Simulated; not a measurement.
# Cd4Ca4Sn4, LDA: a self-consistent calculation at fixed positions

Program: an electronic-structure code (development build), plane waves with its own PAW datasets. The cell is a known structure type with other elements put in, at an estimated volume. It was generated, and needn't be a real material.

## Input

Lengths are in Å, energies in eV and positions fractional. Keys for the starting density, mixing and convergence are left out.

```yaml
crystal:
  lattice:
    - [8.068798, 0.0, 0.0]
    - [0.0, 4.783791, 0.0]
    - [0.0, 0.0, 8.972175]
  atoms:
    - { symbol: Cd, position: [0.648, 0.25, 0.061] }
    - { symbol: Cd, position: [0.852, 0.75, 0.561] }
    - { symbol: Cd, position: [0.148, 0.25, 0.439] }
    - { symbol: Cd, position: [0.352, 0.75, 0.939] }
    - { symbol: Ca, position: [0.518, 0.25, 0.683] }
    - { symbol: Ca, position: [0.982, 0.75, 0.183] }
    - { symbol: Ca, position: [0.018, 0.25, 0.817] }
    - { symbol: Ca, position: [0.482, 0.75, 0.317] }
    - { symbol: Sn, position: [0.268, 0.25, 0.114] }
    - { symbol: Sn, position: [0.232, 0.75, 0.614] }
    - { symbol: Sn, position: [0.768, 0.25, 0.386] }
    - { symbol: Sn, position: [0.732, 0.75, 0.886] }
kpoints:
  mp_grid: { grid: [3, 4, 2], shift: [0.5, 0.0, 0.0] }
magnetization:
  spin_polarized: false
scf:
  occupations: { method: cold, width: 0.2183 }
  lower_state_search: "off"
hamiltonian:
  pseudopotentials: { kind: paw }
  xc: lda
basis:
  ecutwfc: 420
```

## Result

- Free energy: -63085.7380 eV per cell, -5257.1448 eV per atom (its zero depends on the PAW datasets)
- Energy extrapolated to zero smearing: -63085.7455 eV per cell
- Valence electrons: 176
- k-points at the start of the run: 12
- Spin: not polarised

Electrons near each atom are the smooth valence density's integral over a sphere (radii in Å: Cd 1.40, Ca 1.40, Sn 1.40). The spheres may overlap, only waves up to 11 Å⁻¹ are summed, and the values aren't ionic charges.

| Atom | Electrons |
|---|---|
| Cd 1 | 18.73 |
| Cd 2 | 18.73 |
| Cd 3 | 18.73 |
| Cd 4 | 18.73 |
| Ca 5 | 8.36 |
| Ca 6 | 8.36 |
| Ca 7 | 8.36 |
| Ca 8 | 8.36 |
| Sn 9 | 12.30 |
| Sn 10 | 12.30 |
| Sn 11 | 12.30 |
| Sn 12 | 12.30 |

Long-wave Fourier components of the smooth valence density, as the integral over the cell of the density times exp(-iG·r), in electrons:

| h k l | d, Å | Re | Im |
|---|---|---|---|
| 1 0 1 | 6.000 | -30.3 | 0.00 |
| 1 0 -1 | 6.000 | -30.3 | 0.00 |
| 0 0 2 | 4.486 | 34.1 | 0.00 |
| 0 1 1 | 4.221 | -25.9 | 0.00 |
| 0 1 -1 | 4.221 | 25.9 | 0.00 |
| 2 0 0 | 4.034 | -30.8 | 0.00 |
| 1 0 2 | 3.921 | -2.31 | 0.00 |
| 1 0 -2 | 3.921 | 2.31 | 0.00 |
| 1 1 1 | 3.740 | 15.2 | 0.00 |
| 1 1 -1 | 3.740 | 15.2 | 0.00 |
| 1 -1 1 | 3.740 | -15.2 | 0.00 |
| 1 -1 -1 | 3.740 | -15.2 | 0.00 |
| 2 0 1 | 3.679 | -10.7 | 0.00 |
| 2 0 -1 | 3.679 | 10.7 | 0.00 |

This state isn't known to be the ground state.
